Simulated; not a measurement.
# YAl2Ga2, PBE: a self-consistent calculation at fixed positions

Program: an electronic-structure code (development build), plane waves with its own PAW datasets. The cell is a known structure type with other elements put in, then strained and with its atoms displaced. It was generated, and needn't be a real material.

## Input

Lengths are in Å, energies in eV and positions fractional. Keys for the starting density, mixing and convergence are left out.

```yaml
crystal:
  lattice:
    - [4.253913, 0.065832, -0.010037]
    - [-2.069944, 3.690495, 0.009]
    - [-0.015775, 0.007226, 6.747577]
  atoms:
    - { symbol: "Y", position: [0.962294, 0.97281, 0.976079] }
    - { symbol: Al, position: [0.310367, 0.69594, 0.658536] }
    - { symbol: Al, position: [0.789427, 0.334341, 0.309787] }
    - { symbol: Ga, position: [0.346766, 0.691058, 0.226844] }
    - { symbol: Ga, position: [0.66395, 0.287118, 0.736818] }
kpoints:
  mp_grid: { grid: [5, 5, 3], shift: [0.5, 0.0, 0.0] }
magnetization:
  spin_polarized: false
scf:
  occupations: { method: fermi_dirac }
  lower_state_search: "off"
hamiltonian:
  pseudopotentials: { kind: paw }
  xc: pbe
basis:
  ecutwfc: 420
```

## Result

- Free energy: -12489.9826 eV per cell, -2497.9965 eV per atom (its zero depends on the PAW datasets)
- Energy extrapolated to zero smearing: -12489.9442 eV per cell
- Valence electrons: 43
- k-points at the start of the run: 38
- Spin: not polarised

Electrons near each atom are the smooth valence density's integral over a sphere (radii in Å: Y 1.40, Al 1.40, Ga 1.40). The spheres may overlap, only waves up to 11 Å⁻¹ are summed, and the values aren't ionic charges.

| Atom | Electrons |
|---|---|
| Y 1 | 8.94 |
| Al 2 | 2.08 |
| Al 3 | 2.15 |
| Ga 4 | 12.29 |
| Ga 5 | 12.30 |

Long-wave Fourier components of the smooth valence density, as its integral over the cell times exp(-iG·r), in electrons:

| h k l | d, Å | Re | Im |
|---|---|---|---|
| 0 0 1 | 6.747 | 7.87 | 1.27 |
| 1 0 0 | 3.742 | -4.77 | 1.96 |
| 0 1 0 | 3.722 | -0.41 | 0.79 |
| 1 -1 0 | 3.644 | -8.03 | 2.11 |
| 0 0 2 | 3.374 | -14.1 | -2.80 |
| 1 0 -1 | 3.277 | 20.1 | -1.25 |
| 1 0 1 | 3.268 | -9.78 | 0.59 |
| 0 1 1 | 3.262 | 22.3 | 5.10 |
| 0 1 -1 | 3.256 | -11.3 | 0.68 |
| 1 -1 -1 | 3.213 | -8.01 | 2.42 |
| 1 -1 1 | 3.200 | 19.5 | 1.38 |
| 1 0 -2 | 2.510 | 13.6 | -2.92 |
| 0 1 2 | 2.502 | 9.48 | 3.57 |
| 1 0 2 | 2.502 | 11.2 | 3.70 |

This state isn't known to be the ground state.
